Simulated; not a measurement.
# Nb2NBr, PBEsol +U with spin-orbit coupling: a self-consistent calculation at fixed positions

Program: an electronic-structure code (development build), plane waves with its own PAW datasets. The cell is a known structure type with other elements put in, at an estimated volume. It was generated, and needn't be a real material.

## Input

Lengths are in Å, energies in eV and positions fractional. Keys for the starting density, mixing and convergence are left out.

```yaml
crystal:
  lattice:
    - [3.474946, 0.0, 0.0]
    - [-1.737473, 3.009393, 0.0]
    - [0.0, -2.006259, 6.43253]
  atoms:
    - { symbol: Nb, position: [0.2277, 0.4554, 0.6831], spin: 1, spin_axis: [0.47687, -0.73358, -0.48421] }
    - { symbol: Nb, position: [0.7723, 0.5446, 0.3169], spin: 1, spin_axis: [0.47687, -0.73358, -0.48421] }
    - { symbol: "N", position: [0.5, 0.0, 0.5] }
    - { symbol: Br, position: [0.0, 0.0, 0.0] }
kpoints:
  mp_grid: { grid: [6, 6, 3], shift: [0.0, 0.0, 0.0] }
magnetization:
  noncollinear: true
  spin_orbit: true
scf:
  occupations: { method: fermi_dirac, width: 0.0603 }
hamiltonian:
  pseudopotentials: { kind: paw_fr }
  xc: pbesol
  hubbard:
    projectors: all-electron-ortho-atomic
    sites: [{ species: Nb, l: d, u_eff: 2.52 }]
basis:
  ecutwfc: 420
```

## Result

- Free energy: -12103.6125 eV per cell, -3025.9031 eV per atom (its zero depends on the PAW datasets)
- Energy extrapolated to zero smearing: -12103.6099 eV per cell
- Valence electrons: 38
- k-points at the start of the run: 108 (the crystal's symmetry wasn't imposed)
- Spin: spinor wavefunctions
- Total spin moment of the cell: about (0.0, 0.0, 0.0) μB

Electrons near each atom are the smooth valence density's integral over a sphere (radii in Å: Nb 1.40, N 1.02, Br 1.40). The spheres may overlap, only waves up to 11 Å⁻¹ are summed, and the values aren't ionic charges. The spin moments are the program's own, under a smooth weight round each atom that overlaps its neighbours', so an atom can show some of a neighbour's spin and they needn't add up to the total.

| Atom | Electrons | Spin moment (x, y, z), μB |
|---|---|---|
| Nb 1 | 11.31 | -0.01, 0.00, 1.40 |
| Nb 2 | 11.31 | 0.01, 0.00, -1.40 |
| N 3 | 4.81 | 0.00, 0.00, 0.00 |
| Br 4 | 6.26 | 0.00, 0.00, 0.00 |

Eigenvalues of the Hubbard occupation matrices (spin and orbital together):

- Nb 1 4d: 0.17 0.17 0.18 0.20 0.20 0.29 0.30 0.84 0.88 0.88
- Nb 2 4d: 0.17 0.17 0.18 0.20 0.20 0.29 0.30 0.84 0.88 0.88

Long-wave Fourier components of the smooth valence density, as its integral over the cell times exp(-iG·r), in electrons:

| h k l | d, Å | Re | Im |
|---|---|---|---|
| 0 0 1 | 6.433 | -8.00 | 0.00 |
| 0 0 2 | 3.216 | -2.84 | 0.00 |
| 0 1 -1 | 2.974 | 1.23 | 0.00 |
| 1 0 0 | 2.974 | 1.23 | 0.00 |
| 1 -1 0 | 2.974 | 1.23 | 0.00 |
| 0 1 0 | 2.873 | -6.61 | 0.00 |
| 1 0 -1 | 2.873 | -6.61 | 0.00 |
| 1 -1 1 | 2.873 | -6.61 | 0.00 |
| 1 0 1 | 2.553 | 14.3 | 0.00 |
| 1 -1 -1 | 2.553 | 14.3 | 0.00 |
| 0 1 -2 | 2.553 | 14.3 | 0.00 |
| 0 1 1 | 2.373 | 5.53 | 0.00 |
| 1 0 -2 | 2.373 | 5.53 | 0.00 |
| 1 -1 2 | 2.373 | 5.53 | 0.00 |

This state isn't known to be the ground state.
